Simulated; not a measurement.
# Ga2LiAl2, PBE0: a self-consistent calculation at fixed positions

Program: an electronic-structure code (development build), plane waves with its own PAW datasets. The cell is a known structure type with other elements put in, at an estimated volume. It was generated, and needn't be a real material.

## Input

Lengths are in Å, energies in eV and positions fractional. Keys for the starting density, mixing and convergence are left out.

```yaml
crystal:
  lattice:
    - [0.0, 4.088335, 0.0]
    - [4.088335, 0.0, 0.0]
    - [2.044167, 2.044167, -5.263325]
  atoms:
    - { symbol: Ga, position: [0.38767, 0.38767, 0.22466] }
    - { symbol: Ga, position: [0.61233, 0.61233, 0.77534] }
    - { symbol: Li, position: [0.0, 0.0, 0.0] }
    - { symbol: Al, position: [0.75, 0.25, 0.5] }
    - { symbol: Al, position: [0.25, 0.75, 0.5] }
kpoints:
  mp_grid: { grid: [3, 3, 2], shift: [0, 0, 0] }
magnetization:
  spin_polarized: false
scf:
  occupations: { method: fermi_dirac, width: 0.0262 }
hamiltonian:
  pseudopotentials: { kind: paw }
  xc: pbe0
basis:
  ecutwfc: 420
```

## Result

The hybrid ran on the mesh above. Its free energy and density were then corrected to a 5×5×4 mesh, by adding the change that a PBE run showed between the two meshes.

- Free energy: -8848.1409 eV per cell, -1769.6282 eV per atom (its zero depends on the PAW datasets)
- Valence electrons: 35
- k-points at the start of the run: 8
- Spin: not polarised

Electrons near each atom are the smooth valence density's integral over a sphere (radii in Å: Ga 1.40, Li 1.40, Al 1.40). The spheres may overlap, only waves up to 11 Å⁻¹ are summed, and the values aren't ionic charges.

| Atom | Electrons |
|---|---|
| Ga 1 | 12.39 |
| Ga 2 | 12.39 |
| Li 3 | 2.51 |
| Al 4 | 2.29 |
| Al 5 | 2.29 |

Long-wave Fourier components of the smooth valence density, as its integral over the cell times exp(-iG·r), in electrons:

| h k l | d, Å | Re | Im |
|---|---|---|---|
| 0 0 1 | 5.263 | 2.45 | 0.00 |
| 0 1 0 | 3.811 | -13.6 | 0.00 |
| 0 1 1 | 3.811 | -13.6 | 0.00 |
| 1 0 0 | 3.811 | -13.6 | 0.00 |
| 1 0 1 | 3.811 | -13.6 | 0.00 |
| 1 -1 0 | 2.891 | 18.7 | 0.00 |
| 1 1 1 | 2.891 | 18.8 | 0.00 |
| 0 1 2 | 2.663 | 10.6 | 0.00 |
| 0 1 -1 | 2.663 | 10.6 | 0.00 |
| 1 0 2 | 2.663 | 10.6 | 0.00 |
| 1 0 -1 | 2.663 | 10.6 | 0.00 |
| 0 0 2 | 2.632 | -13.8 | 0.00 |
| 1 1 0 | 2.534 | 4.54 | 0.00 |
| 1 -1 1 | 2.534 | 4.50 | 0.00 |

This state isn't known to be the ground state.
